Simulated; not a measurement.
# N2Sm4S5Rb2Na2, a composed functional: a self-consistent calculation at fixed positions

Program: an electronic-structure code (development build), plane waves with its own PAW datasets. The cell is a stack of two films. It was generated, and needn't be a real material.

## Input

Lengths are in Å, energies in eV and positions fractional. Keys for the starting density, mixing and convergence are left out.

```yaml
crystal:
  lattice:
    - [4.215563, 0.057283, -0.030877]
    - [-0.864281, 6.949739, 0.098334]
    - [-0.093226, 0.167801, 13.697074]
  atoms:
    - { symbol: "N", position: [0.901623, 0.081187, 0.443757] }
    - { symbol: "N", position: [0.973393, 0.165962, 0.064289] }
    - { symbol: Sm, position: [0.770843, 0.836774, 0.330977] }
    - { symbol: Sm, position: [0.082524, 0.370428, 0.183365] }
    - { symbol: S, position: [0.6657, 0.683456, 0.15037] }
    - { symbol: S, position: [0.139046, 0.560257, 0.360057] }
    - { symbol: S, position: [0.453892, 0.09036, 0.252584] }
    - { symbol: Sm, position: [0.341399, 0.952814, 0.073401] }
    - { symbol: Sm, position: [0.511955, 0.234905, 0.429839] }
    - { symbol: Rb, position: [0.420508, 0.993986, 0.646409] }
    - { symbol: Rb, position: [0.974218, 0.693661, 0.859966] }
    - { symbol: Na, position: [0.927699, 0.320849, 0.63947] }
    - { symbol: Na, position: [0.449886, 0.316508, 0.842034] }
    - { symbol: S, position: [0.437731, 0.529261, 0.6318] }
    - { symbol: S, position: [0.953968, 0.120293, 0.842539] }
kpoints:
  mp_grid: { grid: [4, 3, 2], shift: [0.0, 0.5, 0.0] }
magnetization:
  spin_polarized: false
scf:
  occupations: { method: fermi_dirac }
  lower_state_search: "off"
hamiltonian:
  pseudopotentials: { kind: paw }
  xc: { exchange: { b88: 0.89, rpw86: 0.11 }, correlation: lyp }
basis:
  ecutwfc: 420
```

## Result

- Free energy: -47930.8009 eV per cell, -3195.3867 eV per atom (its zero depends on the PAW datasets)
- Energy extrapolated to zero smearing: -47929.9675 eV per cell
- Valence electrons: 140
- k-points at the start of the run: 14
- Spin: not polarised

Electrons near each atom are the smooth valence density's integral over a sphere (radii in Å: N 1.02, Sm 1.40, S 1.32, Rb 1.40, Na 1.40). The spheres may overlap, only waves up to 11 Å⁻¹ are summed, and the values aren't ionic charges.

| Atom | Electrons |
|---|---|
| N 1 | 4.77 |
| N 2 | 4.65 |
| Sm 3 | 13.80 |
| Sm 4 | 13.76 |
| S 5 | 5.40 |
| S 6 | 5.37 |
| S 7 | 5.57 |
| Sm 8 | 13.77 |
| Sm 9 | 13.89 |
| Rb 10 | 7.47 |
| Rb 11 | 7.46 |
| Na 12 | 8.44 |
| Na 13 | 8.44 |
| S 14 | 5.24 |
| S 15 | 5.30 |

Long-wave Fourier components of the smooth valence density, as its integral over the cell times exp(-iG·r), in electrons:

| h k l | d, Å | Re | Im |
|---|---|---|---|
| 0 0 1 | 13.693 | -3.24 | -22.8 |
| 0 1 0 | 6.959 | 12.8 | -21.1 |
| 0 0 2 | 6.846 | -11.1 | 0.14 |
| 0 1 1 | 6.269 | 9.53 | 0.42 |
| 0 1 -1 | 6.141 | -2.62 | 15.4 |
| 0 1 2 | 4.944 | 7.55 | -2.76 |
| 0 1 -2 | 4.819 | 16.1 | -6.34 |
| 0 0 3 | 4.564 | -2.34 | -12.5 |
| 1 0 0 | 4.190 | -1.05 | -1.74 |
| 1 0 -1 | 4.019 | 6.41 | -11.6 |
| 1 0 1 | 3.994 | 10.8 | -15.4 |
| 0 1 3 | 3.862 | 7.50 | 1.31 |
| 1 -1 0 | 3.777 | -2.94 | 1.27 |
| 0 1 -3 | 3.772 | 17.1 | 32.0 |

This state isn't known to be the ground state.
